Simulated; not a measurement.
# Co2O4Ag2, a composed functional +U: a self-consistent calculation at fixed positions

Program: an electronic-structure code (development build), plane waves with its own PAW datasets. The cell is a known structure type with other elements put in, then strained and with its atoms displaced. It was generated, and needn't be a real material.

## Input

Lengths are in Å, energies in eV and positions fractional. Keys for the starting density, mixing and convergence are left out.

```yaml
crystal:
  lattice:
    - [1.473705, 2.57737, 0.00314]
    - [-1.497304, 2.590996, 0.002831]
    - [0.001261, 0.014061, 12.196381]
  atoms:
    - { symbol: Co, position: [0.995793, 0.076406, 0.005266] }
    - { symbol: Co, position: [0.99408, 0.951458, 0.482255] }
    - { symbol: O, position: [0.3584, 0.197886, 0.069021] }
    - { symbol: O, position: [0.759915, 0.554677, 0.582913] }
    - { symbol: O, position: [0.343767, 0.24277, 0.414883] }
    - { symbol: O, position: [0.752523, 0.620738, 0.924038] }
    - { symbol: Ag, position: [0.320283, 0.251817, 0.243786] }
    - { symbol: Ag, position: [0.61325, 0.669399, 0.754751] }
kpoints:
  mp_grid: { grid: [7, 7, 2], shift: [0.0, 0.0, 0.5] }
magnetization:
  spin_polarized: false
scf:
  occupations: { method: fermi_dirac }
  lower_state_search: "off"
hamiltonian:
  pseudopotentials: { kind: paw }
  xc: { exchange: { rpw86: 0.41, b88: 0.59 }, correlation: pbe }
  hubbard:
    projectors: all-electron-ortho-atomic
    sites: [{ species: Ag, l: d, u_eff: 1.42 }]
basis:
  ecutwfc: 420
```

## Result

- Free energy: -27797.8258 eV per cell, -3474.7282 eV per atom (its zero depends on the PAW datasets)
- Energy extrapolated to zero smearing: -27797.7645 eV per cell
- Valence electrons: 96
- k-points at the start of the run: 49
- Spin: not polarised

Electrons near each atom are the smooth valence density's integral over a sphere (radii in Å: Co 1.39, O 0.95, Ag 1.40). The spheres may overlap, only waves up to 11 Å⁻¹ are summed, and the values aren't ionic charges.

| Atom | Electrons |
|---|---|
| Co 1 | 18.83 |
| Co 2 | 17.31 |
| O 3 | 5.96 |
| O 4 | 5.55 |
| O 5 | 5.70 |
| O 6 | 5.70 |
| Ag 7 | 18.14 |
| Ag 8 | 18.09 |

Eigenvalues of the Hubbard occupation matrices (for one spin):

- Ag 7 4d: 0.92 0.99 0.99 0.99 0.99
- Ag 8 4d: 0.92 0.99 0.99 0.99 0.99

Long-wave Fourier components of the smooth valence density, as the integral over the cell of the density times exp(-iG·r), in electrons:

| h k l | d, Å | Re | Im |
|---|---|---|---|
| 0 0 1 | 12.196 | 1.74 | -2.21 |
| 0 0 2 | 6.098 | 9.10 | 2.45 |
| 0 0 3 | 4.066 | -0.18 | -5.82 |
| 0 0 4 | 3.049 | 42.3 | 3.88 |
| 0 1 0 | 2.586 | 10.4 | -6.92 |
| 1 1 0 | 2.584 | -2.56 | -10.3 |
| 1 0 0 | 2.566 | 5.42 | -0.57 |
| 0 1 1 | 2.530 | -25.0 | -18.0 |
| 0 1 -1 | 2.529 | 26.5 | 2.95 |
| 1 1 1 | 2.529 | 18.0 | -1.52 |
| 1 1 -1 | 2.527 | -22.8 | -16.1 |
| 1 0 1 | 2.511 | -24.3 | -3.09 |
| 1 0 -1 | 2.510 | 22.5 | 2.77 |
| 0 0 5 | 2.439 | 6.99 | -7.94 |

This state isn't known to be the ground state. Spin polarisation was switched off, and a magnetic state may lie much lower.
